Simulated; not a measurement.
# IrF5Ba, PBE: a self-consistent calculation at fixed positions

Program: an electronic-structure code (development build), plane waves with its own PAW datasets. The cell is a crystal's, with a point defect. It was generated, and needn't be a real material.

## Input

Lengths are in Å, energies in eV and positions fractional. Keys for the starting density, mixing and convergence are left out.

```yaml
crystal:
  lattice:
    - [3.933022, 2.0792, 2.3992]
    - [-4.145586, 2.305293, 2.524169]
    - [0.08952, -4.289659, 2.37828]
  atoms:
    - { symbol: Ir, position: [0.005524, 0.002166, 0.015736] }
    - { symbol: F, position: [0.241386, 0.320842, 0.938142] }
    - { symbol: F, position: [0.954299, 0.255493, 0.324882] }
    - { symbol: F, position: [0.311676, 0.900276, 0.236504] }
    - { symbol: F, position: [0.757645, 0.694211, 0.068786] }
    - { symbol: F, position: [0.068238, 0.764658, 0.675019] }
    - { symbol: Ba, position: [0.511501, 0.499149, 0.503147] }
kpoints:
  mp_grid: { grid: [4, 4, 4], shift: [0.0, 0.0, 0.0] }
magnetization:
  spin_polarized: false
scf:
  occupations: { method: fermi_dirac }
  lower_state_search: "off"
hamiltonian:
  pseudopotentials: { kind: paw }
  xc: pbe
total_charge: -2
basis:
  ecutwfc: 420
```

## Result

- Free energy: -21914.1281 eV per cell, -3130.5897 eV per atom (its zero depends on the PAW datasets)
- Energy extrapolated to zero smearing: -21914.1272 eV per cell
- Valence electrons: 64
- k-points at the start of the run: 36
- Spin: not polarised

Electrons near each atom are the smooth valence density's integral over a sphere (radii in Å: Ir 1.40, F 0.96, Ba 1.40). The spheres may overlap, only waves up to 11 Å⁻¹ are summed, and the values aren't ionic charges.

| Atom | Electrons |
|---|---|
| Ir 1 | 16.57 |
| F 2 | 6.76 |
| F 3 | 6.77 |
| F 4 | 6.77 |
| F 5 | 6.78 |
| F 6 | 6.74 |
| Ba 7 | 7.40 |

Long-wave Fourier components of the smooth valence density, as its integral over the cell times exp(-iG·r), in electrons:

| h k l | d, Å | Re | Im |
|---|---|---|---|
| 0 1 0 | 5.168 | 8.32 | 3.79 |
| 1 0 0 | 4.893 | 17.7 | -6.68 |
| 0 0 1 | 4.784 | 13.9 | -7.72 |
| 1 -1 0 | 4.032 | 19.2 | -3.11 |
| 0 1 -1 | 3.899 | 15.7 | 5.73 |
| 1 0 -1 | 3.717 | 8.95 | -1.67 |
| 0 1 1 | 3.220 | 8.15 | -4.86 |
| 1 1 0 | 3.212 | 9.38 | -6.27 |
| 1 0 1 | 3.186 | 12.2 | 0.12 |
| 1 -1 1 | 3.118 | 21.3 | 3.87 |
| 1 -1 -1 | 3.050 | 12.5 | -3.00 |
| 1 1 -1 | 2.986 | 11.2 | 0.73 |
| 0 2 0 | 2.584 | -4.08 | 6.43 |
| 1 -2 0 | 2.531 | -15.9 | -0.62 |

This state isn't known to be the ground state.
